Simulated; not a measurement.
# Cr2P2, r2SCAN: a self-consistent calculation at fixed positions

Program: an electronic-structure code (development build), plane waves with its own PAW datasets. The cell is a known structure type with other elements put in, at an estimated volume. It was generated, and needn't be a real material.

## Input

Lengths are in Å, energies in eV and positions fractional. Keys for the starting density, mixing and convergence are left out.

```yaml
crystal:
  lattice:
    - [2.65267823, 2.65267823, 0.0]
    - [-2.65267823, 2.65267823, 0.0]
    - [0.0, 0.0, 5.30535646]
  atoms:
    - { symbol: Cr, position: [0.0, 0.0, 0.0], spin: 3.0 }
    - { symbol: Cr, position: [0.5, 0.5, 0.5], spin: 3.0 }
    - { symbol: P, position: [0.5, 0.0, 0.25] }
    - { symbol: P, position: [0.0, 0.5, 0.75] }
kpoints:
  mp_grid: { grid: [5, 5, 4], shift: [0.5, 0.5, 0.5] }
magnetization:
  spin_polarized: true
scf:
  occupations: { method: fermi_dirac, width: 0.0128 }
hamiltonian:
  pseudopotentials: { kind: paw }
  xc: r2scan
basis:
  ecutwfc: 500
```

## Result

- Free energy: -8284.2401 eV per cell, -2071.0600 eV per atom (its zero depends on the PAW datasets)
- Energy extrapolated to zero smearing: -8284.2398 eV per cell
- Valence electrons: 38
- k-points at the start of the run: 12
- Spin: collinear
- Total spin moment of the cell: about 6.0 μB

Electrons near each atom are the smooth valence density's integral over a sphere (radii in Å: Cr 1.40, P 1.39). The spheres may overlap, only waves up to 11 Å⁻¹ are summed, and the values aren't ionic charges. The spin moments are the program's own, from other spheres that don't overlap.

| Atom | Electrons | Spin moment, μB |
|---|---|---|
| Cr 1 | 13.52 | 2.80 |
| Cr 2 | 13.52 | 2.80 |
| P 3 | 4.91 | -0.23 |
| P 4 | 4.91 | -0.23 |

Long-wave Fourier components of the smooth valence density, as the integral over the cell of the density times exp(-iG·r), in electrons:

| h k l | d, Å | Re | Im |
|---|---|---|---|
| 0 1 1 | 3.063 | 18.9 | -3.85 |
| 0 1 -1 | 3.063 | 18.9 | 3.85 |
| 1 0 1 | 3.063 | 18.9 | 3.85 |
| 1 0 -1 | 3.063 | 18.9 | -3.85 |
| 0 0 2 | 2.653 | 14.6 | 0.00 |
| 1 1 0 | 2.653 | 14.6 | 0.00 |
| 1 -1 0 | 2.653 | 14.6 | 0.00 |
| 0 2 0 | 1.876 | 12.7 | 0.00 |
| 1 1 2 | 1.876 | 12.7 | 0.00 |
| 1 1 -2 | 1.876 | 12.7 | 0.00 |
| 1 -1 2 | 1.876 | 12.7 | 0.00 |
| 1 -1 -2 | 1.876 | 12.7 | 0.00 |
| 2 0 0 | 1.876 | 12.7 | 0.00 |
| 0 1 3 | 1.600 | 9.94 | -0.40 |

This state isn't known to be the ground state.
